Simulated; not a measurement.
# O4Ta4N4, r2SCAN: a self-consistent calculation at fixed positions

Program: an electronic-structure code (development build), plane waves with its own PAW datasets. The cell matches entry 1528855 of the Crystallography Open Database, at 0.967 times its volume per atom.

## Input

Lengths are in Å, energies in eV and positions fractional. Keys for the starting density, mixing and convergence are left out.

```yaml
crystal:
  lattice:
    - [6.42046554, 1.9236874, 0.0]
    - [6.42046554, -1.9236874, 0.0]
    - [1.9901159, 0.0, -6.3454047]
  atoms:
    - { symbol: O, position: [0.1347, 0.1347, 0.7891] }
    - { symbol: O, position: [0.8653, 0.8653, 0.2109] }
    - { symbol: O, position: [0.3586, 0.3586, 0.5069] }
    - { symbol: O, position: [0.6414, 0.6414, 0.4931] }
    - { symbol: Ta, position: [0.6024, 0.6024, 0.7937] }
    - { symbol: Ta, position: [0.3976, 0.3976, 0.2063] }
    - { symbol: Ta, position: [0.311, 0.311, 0.8058] }
    - { symbol: Ta, position: [0.689, 0.689, 0.1942] }
    - { symbol: "N", position: [0.7586, 0.7586, 0.8525] }
    - { symbol: "N", position: [0.2414, 0.2414, 0.1475] }
    - { symbol: "N", position: [0.4458, 0.4458, 0.8628] }
    - { symbol: "N", position: [0.5542, 0.5542, 0.1372] }
kpoints:
  mp_grid: { grid: [5, 5, 3], shift: [0.5, 0.5, 0.5] }
magnetization:
  spin_polarized: false
scf:
  occupations: { method: fermi_dirac, width: 0.0376 }
  lower_state_search: "off"
hamiltonian:
  pseudopotentials: { kind: paw }
  xc: r2scan
basis:
  ecutwfc: 500
```

## Result

- Free energy: -43605.9669 eV per cell, -3633.8306 eV per atom (its zero depends on the PAW datasets)
- Energy extrapolated to zero smearing: -43605.9669 eV per cell
- Valence electrons: 96
- k-points at the start of the run: 24
- Spin: not polarised

Electrons near each atom are the smooth valence density's integral over a sphere (radii in Å: O 0.95, Ta 1.40, N 1.02). The spheres may overlap, only waves up to 11 Å⁻¹ are summed, and the values aren't ionic charges.

| Atom | Electrons |
|---|---|
| O 1 | 5.87 |
| O 2 | 5.87 |
| O 3 | 5.85 |
| O 4 | 5.85 |
| Ta 5 | 11.92 |
| Ta 6 | 11.92 |
| Ta 7 | 11.93 |
| Ta 8 | 11.93 |
| N 9 | 5.20 |
| N 10 | 5.20 |
| N 11 | 5.24 |
| N 12 | 5.24 |

Long-wave Fourier components of the smooth valence density, as its integral over the cell times exp(-iG·r), in electrons:

| h k l | d, Å | Re | Im |
|---|---|---|---|
| 0 0 1 | 6.345 | 16.3 | 0.00 |
| 1 1 0 | 6.126 | -15.0 | 0.00 |
| 1 1 1 | 5.264 | 8.07 | 0.00 |
| 1 1 -1 | 3.867 | -10.9 | 0.00 |
| 0 1 0 | 3.671 | -25.1 | 0.00 |
| 1 0 0 | 3.671 | -25.1 | 0.00 |
| 0 1 1 | 3.308 | 5.54 | 0.00 |
| 1 0 1 | 3.308 | 5.54 | 0.00 |
| 1 1 2 | 3.241 | 5.06 | 0.00 |
| 0 0 2 | 3.173 | -23.9 | 0.00 |
| 2 2 1 | 3.152 | 22.2 | 0.00 |
| 2 2 0 | 3.063 | -19.3 | 0.00 |
| 0 1 -1 | 3.061 | -8.39 | 0.00 |
| 1 0 -1 | 3.061 | -8.39 | 0.00 |

This state isn't known to be the ground state.
